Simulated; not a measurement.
# Gd2Zn6Si3, PBE: a self-consistent calculation at fixed positions

Program: an electronic-structure code (development build), plane waves with its own PAW datasets. The cell is a known structure type with other elements put in, then strained and with its atoms displaced. It was generated, and needn't be a real material.

## Input

Lengths are in Å, energies in eV and positions fractional. Keys for the starting density, mixing and convergence are left out.

```yaml
crystal:
  lattice:
    - [3.614545, 6.468901, 0.00955]
    - [-3.846403, 6.602764, 0.059457]
    - [-0.026482, 0.021141, 3.993149]
  atoms:
    - { symbol: Gd, position: [0.312901, 0.317793, 0.000344] }
    - { symbol: Gd, position: [0.679255, 0.671957, 0.034342] }
    - { symbol: Zn, position: [0.70341, 0.288255, 0.500172] }
    - { symbol: Zn, position: [0.311266, 0.987302, 0.518085] }
    - { symbol: Zn, position: [0.009422, 0.703311, 0.481267] }
    - { symbol: Si, position: [0.398445, 0.595534, 0.552351] }
    - { symbol: Si, position: [0.615258, 0.990792, 0.525511] }
    - { symbol: Si, position: [0.97666, 0.392959, 0.477064] }
    - { symbol: Zn, position: [0.155001, 0.828155, 0.001302] }
    - { symbol: Zn, position: [0.827698, 0.997308, 0.035097] }
    - { symbol: Zn, position: [0.021236, 0.186699, 0.976152] }
kpoints:
  mp_grid: { grid: [3, 3, 5], shift: [0.5, 0.0, 0.5] }
magnetization:
  spin_polarized: false
scf:
  occupations: { method: fermi_dirac }
  lower_state_search: "off"
hamiltonian:
  pseudopotentials: { kind: paw }
  xc: pbe
basis:
  ecutwfc: 420
```

## Result

- Free energy: -40474.8825 eV per cell, -3679.5348 eV per atom (its zero depends on the PAW datasets)
- Energy extrapolated to zero smearing: -40474.0374 eV per cell
- Valence electrons: 120
- k-points at the start of the run: 23
- Spin: not polarised

Electrons near each atom are the smooth valence density's integral over a sphere (radii in Å: Gd 1.40, Zn 1.40, Si 1.40). The spheres may overlap, only waves up to 11 Å⁻¹ are summed, and the values aren't ionic charges.

| Atom | Electrons |
|---|---|
| Gd 1 | 15.88 |
| Gd 2 | 15.90 |
| Zn 3 | 11.37 |
| Zn 4 | 11.38 |
| Zn 5 | 11.42 |
| Si 6 | 3.36 |
| Si 7 | 3.50 |
| Si 8 | 3.51 |
| Zn 9 | 11.63 |
| Zn 10 | 11.70 |
| Zn 11 | 11.60 |

Long-wave Fourier components of the smooth valence density, as its integral over the cell times exp(-iG·r), in electrons:

| h k l | d, Å | Re | Im |
|---|---|---|---|
| 0 1 0 | 6.578 | 9.78 | 0.02 |
| 1 1 0 | 6.532 | 2.38 | -0.26 |
| 1 0 0 | 6.379 | 11.3 | -0.81 |
| 0 0 1 | 3.993 | 19.5 | -2.91 |
| 1 2 0 | 3.820 | 9.54 | -5.69 |
| 1 -1 0 | 3.728 | 12.0 | -10.3 |
| 2 1 0 | 3.704 | 11.5 | 12.8 |
| 0 1 1 | 3.439 | 7.15 | -0.15 |
| 1 1 1 | 3.422 | -0.08 | 0.34 |
| 1 0 -1 | 3.394 | 1.39 | -0.71 |
| 1 1 -1 | 3.391 | -5.52 | -2.24 |
| 0 1 -1 | 3.388 | -0.96 | -2.24 |
| 1 0 1 | 3.375 | 11.6 | -2.32 |
| 0 2 0 | 3.289 | -20.3 | 1.30 |

This state isn't known to be the ground state.
